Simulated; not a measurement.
# F6CoSn, PBE +U: a self-consistent calculation at fixed positions

Program: an electronic-structure code (development build), plane waves with its own PAW datasets. The cell is strained, with displaced atoms. It was generated, and needn't be a real material.

## Input

Lengths are in Å, energies in eV and positions fractional. Keys for the starting density, mixing and convergence are left out.

```yaml
crystal:
  lattice:
    - [5.230166, -0.004681, 0.001595]
    - [-2.619137, 4.536138, -0.00171]
    - [0.004124, -3.023468, 4.670778]
  atoms:
    - { symbol: F, position: [0.426844, 0.24443, 0.250889] }
    - { symbol: F, position: [0.980982, 0.396402, 0.231535] }
    - { symbol: F, position: [0.835329, 0.837251, 0.245799] }
    - { symbol: F, position: [0.562883, 0.752884, 0.772903] }
    - { symbol: F, position: [0.977676, 0.547898, 0.747283] }
    - { symbol: F, position: [0.184326, 0.141833, 0.750642] }
    - { symbol: Co, position: [0.497481, 0.991573, 0.512998] }
    - { symbol: Sn, position: [0.008366, 0.013434, 0.019656] }
kpoints:
  mp_grid: { grid: [4, 5, 4], shift: [0.5, 0.0, 0.5] }
magnetization:
  spin_polarized: true
scf:
  occupations: { method: fermi_dirac }
hamiltonian:
  pseudopotentials: { kind: paw }
  xc: pbe
  hubbard:
    projectors: all-electron-ortho-atomic
    sites: [{ species: Co, l: d, u_eff: 2.31 }]
basis:
  ecutwfc: 420
```

## Result

- Free energy: -15998.3113 eV per cell, -1999.7889 eV per atom (its zero depends on the PAW datasets)
- Energy extrapolated to zero smearing: -15998.3112 eV per cell
- Valence electrons: 73
- k-points at the start of the run: 40
- Spin: collinear
- Total spin moment of the cell: about 3.0 μB

Electrons near each atom are the smooth valence density's integral over a sphere (radii in Å: F 0.96, Co 1.39, Sn 1.40). The spheres may overlap, only waves up to 11 Å⁻¹ are summed, and the values aren't ionic charges. The spin moments are the program's own, from other spheres that don't overlap.

| Atom | Electrons | Spin moment, μB |
|---|---|---|
| F 1 | 6.71 | 0.01 |
| F 2 | 6.75 | 0.01 |
| F 3 | 6.75 | 0.01 |
| F 4 | 6.67 | 0.03 |
| F 5 | 6.66 | 0.03 |
| F 6 | 6.71 | 0.02 |
| Co 7 | 15.29 | 2.73 |
| Sn 8 | 13.13 | 0.00 |

Eigenvalues of the Hubbard occupation matrices (spin up; spin down):

- Co 7 3d: 1.00 1.00 1.00 1.00 1.00; 0.02 0.07 0.07 1.00 1.00

Long-wave Fourier components of the smooth valence density, as the integral over the cell of the density times exp(-iG·r), in electrons:

| h k l | d, Å | Re | Im |
|---|---|---|---|
| 0 0 1 | 4.670 | -2.18 | -0.09 |
| 0 1 -1 | 4.314 | 3.78 | -0.41 |
| 1 -1 0 | 4.313 | 2.23 | -0.14 |
| 1 0 0 | 4.308 | 2.83 | 0.19 |
| 1 -1 1 | 3.808 | 18.9 | -2.04 |
| 0 1 0 | 3.805 | 19.4 | -1.50 |
| 1 0 -1 | 3.802 | 17.0 | 3.28 |
| 0 1 -2 | 2.772 | 23.6 | 4.10 |
| 1 -1 -1 | 2.771 | 22.5 | 3.48 |
| 1 0 1 | 2.771 | 24.0 | -2.31 |
| 1 -2 1 | 2.619 | 7.80 | 0.27 |
| 2 -1 0 | 2.615 | 5.62 | -2.17 |
| 1 1 -1 | 2.615 | 4.14 | 1.57 |
| 1 -1 2 | 2.384 | -9.71 | 3.12 |

This state isn't known to be the ground state.
